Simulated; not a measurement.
# Cr8Ta4, PBE: a self-consistent calculation at fixed positions

Program: an electronic-structure code (development build), plane waves with its own PAW datasets. The cell is strained, with displaced atoms. It was generated, and needn't be a real material.

## Input

Lengths are in Å, energies in eV and positions fractional. Keys for the starting density, mixing and convergence are left out.

```yaml
crystal:
  lattice:
    - [5.052768, 0.032662, 0.026067]
    - [-2.498098, 4.349209, 0.065658]
    - [0.042671, 0.148742, 8.405537]
  atoms:
    - { symbol: Cr, position: [0.837123, 0.65031, 0.230181] }
    - { symbol: Cr, position: [0.148389, 0.812217, 0.777232] }
    - { symbol: Cr, position: [0.362231, 0.190278, 0.250075] }
    - { symbol: Cr, position: [0.176453, 0.354935, 0.755636] }
    - { symbol: Cr, position: [0.819144, 0.136537, 0.252864] }
    - { symbol: Cr, position: [0.644231, 0.848559, 0.741051] }
    - { symbol: Ta, position: [0.354628, 0.687505, 0.063912] }
    - { symbol: Ta, position: [0.660968, 0.335875, 0.555164] }
    - { symbol: Ta, position: [0.294974, 0.641189, 0.42327] }
    - { symbol: Ta, position: [0.701692, 0.360565, 0.922726] }
    - { symbol: Cr, position: [0.976757, 0.975723, 0.998709] }
    - { symbol: Cr, position: [0.983495, 0.000853, 0.497888] }
kpoints:
  mp_grid: { grid: [4, 4, 2], shift: [0.5, 0.0, 0.5] }
magnetization:
  spin_polarized: false
scf:
  occupations: { method: fermi_dirac }
  lower_state_search: "off"
hamiltonian:
  pseudopotentials: { kind: paw }
  xc: pbe
basis:
  ecutwfc: 420
```

## Result

- Free energy: -66750.0343 eV per cell, -5562.5029 eV per atom (its zero depends on the PAW datasets)
- Energy extrapolated to zero smearing: -66749.8248 eV per cell
- Valence electrons: 164
- k-points at the start of the run: 16
- Spin: not polarised

Electrons near each atom are the smooth valence density's integral over a sphere (radii in Å: Cr 1.40, Ta 1.40). The spheres may overlap, only waves up to 11 Å⁻¹ are summed, and the values aren't ionic charges.

| Atom | Electrons |
|---|---|
| Cr 1 | 13.75 |
| Cr 2 | 13.78 |
| Cr 3 | 13.63 |
| Cr 4 | 13.64 |
| Cr 5 | 13.71 |
| Cr 6 | 13.65 |
| Ta 7 | 11.06 |
| Ta 8 | 10.99 |
| Ta 9 | 11.02 |
| Ta 10 | 11.11 |
| Cr 11 | 13.74 |
| Cr 12 | 13.53 |

Long-wave Fourier components of the smooth valence density, as its integral over the cell times exp(-iG·r), in electrons:

| h k l | d, Å | Re | Im |
|---|---|---|---|
| 0 0 1 | 8.401 | 3.12 | -0.75 |
| 1 0 0 | 4.397 | 15.1 | 4.36 |
| 0 1 0 | 4.363 | 11.7 | 3.19 |
| 1 -1 0 | 4.348 | 11.2 | 2.05 |
| 0 0 2 | 4.201 | -20.7 | 4.06 |
| 1 0 1 | 3.939 | 9.59 | 2.35 |
| 0 1 1 | 3.930 | -8.12 | 5.04 |
| 1 -1 -1 | 3.877 | 8.36 | -0.94 |
| 1 0 -1 | 3.854 | -6.51 | -1.20 |
| 1 -1 1 | 3.847 | -9.06 | -5.32 |
| 0 1 -1 | 3.817 | 8.35 | 7.67 |
| 0 1 2 | 3.081 | 3.70 | 0.62 |
| 1 0 2 | 3.078 | 10.3 | 6.28 |
| 1 -1 -2 | 3.035 | 2.70 | 2.76 |

This state isn't known to be the ground state.
